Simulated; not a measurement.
# PC2NH6, a composed functional: a self-consistent calculation at fixed positions

Program: an electronic-structure code (development build), plane waves with its own PAW datasets. The system is an isolated atom, molecule or cluster in a periodic box.

## Input

Lengths are in Å, energies in eV and positions fractional. Keys for the starting density, mixing and convergence are left out.

```yaml
crystal:
  lattice:
    - [13.917646, 0.0, 0.0]
    - [0.0, 11.594977, 0.0]
    - [0.0, 0.0, 12.484726]
  atoms:
    - { symbol: P, position: [0.493200692, 0.408552256, 0.51300119] }
    - { symbol: C, position: [0.396302813, 0.494694531, 0.464542467] }
    - { symbol: C, position: [0.590530684, 0.513737209, 0.487013311] }
    - { symbol: "N", position: [0.658514897, 0.492902306, 0.421266651] }
    - { symbol: H, position: [0.482307618, 0.429111798, 0.620564038] }
    - { symbol: H, position: [0.420662163, 0.549600979, 0.404031296] }
    - { symbol: H, position: [0.340370346, 0.442680389, 0.43641145] }
    - { symbol: H, position: [0.367491066, 0.54908893, 0.528791514] }
    - { symbol: H, position: [0.590692272, 0.591447744, 0.531865086] }
    - { symbol: H, position: [0.659629654, 0.417606143, 0.379435962] }
kpoints:
  mp_grid: { grid: [1, 1, 1], shift: [0.0, 0.0, 0.0] }
magnetization:
  spin_polarized: false
scf:
  occupations: { method: gaussian, width: 0.0132 }
  lower_state_search: "off"
hamiltonian:
  pseudopotentials: { kind: paw }
  xc:
    exchange: { pbe: { weight: 1.0, kappa: 0.745, mu: 0.1028 } }
    correlation: lyp
basis:
  ecutwfc: 420
```

## Result

- Free energy: -1691.5413 eV per cell, -169.1541 eV per atom (its zero depends on the PAW datasets)
- Energy extrapolated to zero smearing: -1691.5413 eV per cell
- Valence electrons: 24
- k-points at the start of the run: 1
- Spin: not polarised

Electrons near each atom are the smooth valence density's integral over a sphere (radii in Å: P 1.39, C 1.06, N 1.02, H 0.66). The spheres may overlap, only waves up to 11 Å⁻¹ are summed, and the values aren't ionic charges.

| Atom | Electrons |
|---|---|
| P 1 | 5.36 |
| C 2 | 4.66 |
| C 3 | 4.69 |
| N 4 | 5.34 |
| H 5 | 0.78 |
| H 6 | 0.92 |
| H 7 | 0.92 |
| H 8 | 0.85 |
| H 9 | 0.90 |
| H 10 | 0.95 |

Long-wave Fourier components of the smooth valence density, as its integral over the cell times exp(-iG·r), in electrons:

| h k l | d, Å | Re | Im |
|---|---|---|---|
| 1 0 0 | 13.918 | -18.1 | 2.99 |
| 0 0 1 | 12.485 | -21.7 | -3.72 |
| 0 1 0 | 11.595 | -21.7 | -2.66 |
| 1 0 1 | 9.293 | 18.2 | -0.52 |
| 1 0 -1 | 9.293 | 14.7 | -4.34 |
| 1 1 0 | 8.909 | 16.1 | -0.47 |
| 1 -1 0 | 8.909 | 16.3 | -5.24 |
| 0 1 1 | 8.496 | 19.6 | 5.95 |
| 0 1 -1 | 8.496 | 19.6 | -1.32 |
| 1 1 1 | 7.252 | -16.3 | -1.95 |
| 1 1 -1 | 7.252 | -12.7 | 2.40 |
| 1 -1 1 | 7.252 | -16.3 | 2.78 |
| 1 -1 -1 | 7.252 | -13.5 | 6.08 |
| 2 0 0 | 6.959 | 5.53 | -2.56 |

This state isn't known to be the ground state.
